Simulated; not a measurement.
# Au4Si4Tm2, PBE: a self-consistent calculation at fixed positions

Program: an electronic-structure code (development build), plane waves with its own PAW datasets. The cell is a known structure type with other elements put in, at an estimated volume. It was generated, and needn't be a real material.

## Input

Lengths are in Å, energies in eV and positions fractional. Keys for the starting density, mixing and convergence are left out.

```yaml
crystal:
  lattice:
    - [4.22945903, 4.22945903, 0.0]
    - [6.34418904, 2.11473002, -5.06113173]
    - [2.11473002, 6.34418904, -5.06113173]
  atoms:
    - { symbol: Au, position: [0.25, 0.0, 0.5], spin: 0.0 }
    - { symbol: Au, position: [0.75, 0.5, 0.0], spin: 0.0 }
    - { symbol: Au, position: [0.25, 0.5, 0.0], spin: 0.0 }
    - { symbol: Au, position: [0.75, 0.0, 0.5], spin: 0.0 }
    - { symbol: Si, position: [0.24, 0.13, 0.13], spin: 0.0 }
    - { symbol: Si, position: [0.74, 0.63, 0.63], spin: 0.0 }
    - { symbol: Si, position: [0.26, 0.37, 0.37], spin: 0.0 }
    - { symbol: Si, position: [0.76, 0.87, 0.87], spin: 0.0 }
    - { symbol: Tm, position: [0.0, 0.0, 0.0], spin: 2.0 }
    - { symbol: Tm, position: [0.5, 0.5, 0.5], spin: 2.0 }
kpoints:
  mp_grid: { grid: [5, 4, 4], shift: [0.5, 0.0, 0.0] }
magnetization:
  spin_polarized: true
scf:
  occupations: { method: fermi_dirac }
hamiltonian:
  pseudopotentials: { kind: paw }
  xc: pbe
basis:
  ecutwfc: 420
```

## Result

- Free energy: -80967.9229 eV per cell, -8096.7923 eV per atom (its zero depends on the PAW datasets)
- Energy extrapolated to zero smearing: -80967.6804 eV per cell
- Valence electrons: 138
- k-points at the start of the run: 42 (the crystal's symmetry wasn't imposed)
- Spin: collinear
- Total spin moment of the cell: about 2.5 μB

Electrons near each atom are the smooth valence density's integral over a sphere (radii in Å: Au 1.40, Si 1.40, Tm 1.40). The spheres may overlap, only waves up to 11 Å⁻¹ are summed, and the values aren't ionic charges. The spin moments are the program's own, from other spheres that don't overlap.

| Atom | Electrons | Spin moment, μB |
|---|---|---|
| Au 1 | 18.21 | 0.00 |
| Au 2 | 18.21 | 0.00 |
| Au 3 | 18.21 | 0.00 |
| Au 4 | 18.21 | 0.00 |
| Si 5 | 3.72 | 0.00 |
| Si 6 | 3.72 | 0.00 |
| Si 7 | 3.72 | 0.00 |
| Si 8 | 3.72 | 0.00 |
| Tm 9 | 20.83 | 1.32 |
| Tm 10 | 20.83 | 1.32 |

Long-wave Fourier components of the smooth valence density, as its integral over the cell times exp(-iG·r), in electrons:

| h k l | d, Å | Re | Im |
|---|---|---|---|
| 0 1 1 | 5.061 | -24.6 | 0.00 |
| 1 1 2 | 3.902 | 30.6 | 0.00 |
| 1 2 1 | 3.902 | 30.6 | 0.00 |
| 1 0 1 | 3.902 | 30.6 | 0.00 |
| 1 1 0 | 3.902 | 30.6 | 0.00 |
| 2 2 2 | 2.991 | -11.1 | 0.00 |
| 0 1 -1 | 2.991 | -11.1 | 0.00 |
| 1 2 3 | 2.638 | 31.1 | 0.00 |
| 1 3 2 | 2.638 | 31.1 | 0.00 |
| 1 0 -1 | 2.638 | 31.1 | 0.00 |
| 1 -1 0 | 2.638 | 31.1 | 0.00 |
| 2 3 3 | 2.575 | 68.5 | 0.00 |
| 0 0 2 | 2.575 | 68.5 | 0.00 |
| 0 2 0 | 2.575 | 68.5 | 0.00 |

This state isn't known to be the ground state. An open f shell has many self-consistent states, and a run often ends in a higher one.
